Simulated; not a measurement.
# Ni2Se2Tl, PBE: a self-consistent calculation at fixed positions

Program: an electronic-structure code (development build), plane waves with its own PAW datasets. The cell is strained, with displaced atoms. It was generated, and needn't be a real material.

## Input

Lengths are in Å, energies in eV and positions fractional. Keys for the starting density, mixing and convergence are left out.

```yaml
crystal:
  lattice:
    - [-0.012433, 3.796757, -0.008324]
    - [3.80488, -0.012433, 0.000683]
    - [1.895039, 1.906598, -6.575287]
  atoms:
    - { symbol: Ni, position: [0.753724, 0.200604, 0.477017] }
    - { symbol: Ni, position: [0.238038, 0.77758, 0.508938] }
    - { symbol: Se, position: [0.411463, 0.409501, 0.224009] }
    - { symbol: Se, position: [0.673992, 0.647476, 0.697979] }
    - { symbol: Tl, position: [0.934356, 0.959512, 0.014286] }
kpoints:
  mp_grid: { grid: [5, 5, 3], shift: [0.5, 0.0, 0.5] }
magnetization:
  spin_polarized: false
scf:
  occupations: { method: fermi_dirac }
  lower_state_search: "off"
hamiltonian:
  pseudopotentials: { kind: paw }
  xc: pbe
basis:
  ecutwfc: 420
```

## Result

- Free energy: -34062.0636 eV per cell, -6812.4127 eV per atom (its zero depends on the PAW datasets)
- Energy extrapolated to zero smearing: -34061.9777 eV per cell
- Valence electrons: 81
- k-points at the start of the run: 38
- Spin: not polarised

Electrons near each atom are the smooth valence density's integral over a sphere (radii in Å: Ni 1.38, Se 1.40, Tl 1.40). The spheres may overlap, only waves up to 11 Å⁻¹ are summed, and the values aren't ionic charges.

| Atom | Electrons |
|---|---|
| Ni 1 | 17.77 |
| Ni 2 | 17.81 |
| Se 3 | 15.08 |
| Se 4 | 15.31 |
| Tl 5 | 11.27 |

Long-wave Fourier components of the smooth valence density, as the integral over the cell of the density times exp(-iG·r), in electrons:

| h k l | d, Å | Re | Im |
|---|---|---|---|
| 0 0 1 | 6.571 | -24.7 | -3.05 |
| 0 1 0 | 3.655 | -2.41 | 5.69 |
| 0 1 1 | 3.654 | -16.7 | -0.74 |
| 1 0 1 | 3.652 | -7.06 | 3.12 |
| 1 0 0 | 3.643 | -6.83 | 7.65 |
| 0 0 2 | 3.286 | 15.1 | -9.62 |
| 1 0 2 | 2.875 | 18.6 | 4.73 |
| 0 1 -1 | 2.873 | 16.6 | -4.31 |
| 0 1 2 | 2.872 | 34.6 | 7.65 |
| 1 0 -1 | 2.863 | 16.2 | -4.95 |
| 1 -1 0 | 2.696 | 1.47 | 0.20 |
| 1 1 1 | 2.679 | 0.40 | -4.18 |
| 1 -1 1 | 2.498 | 29.6 | 0.39 |
| 1 -1 -1 | 2.492 | 25.1 | 0.36 |

This state isn't known to be the ground state. Spin polarisation was switched off, and a magnetic state may lie much lower.
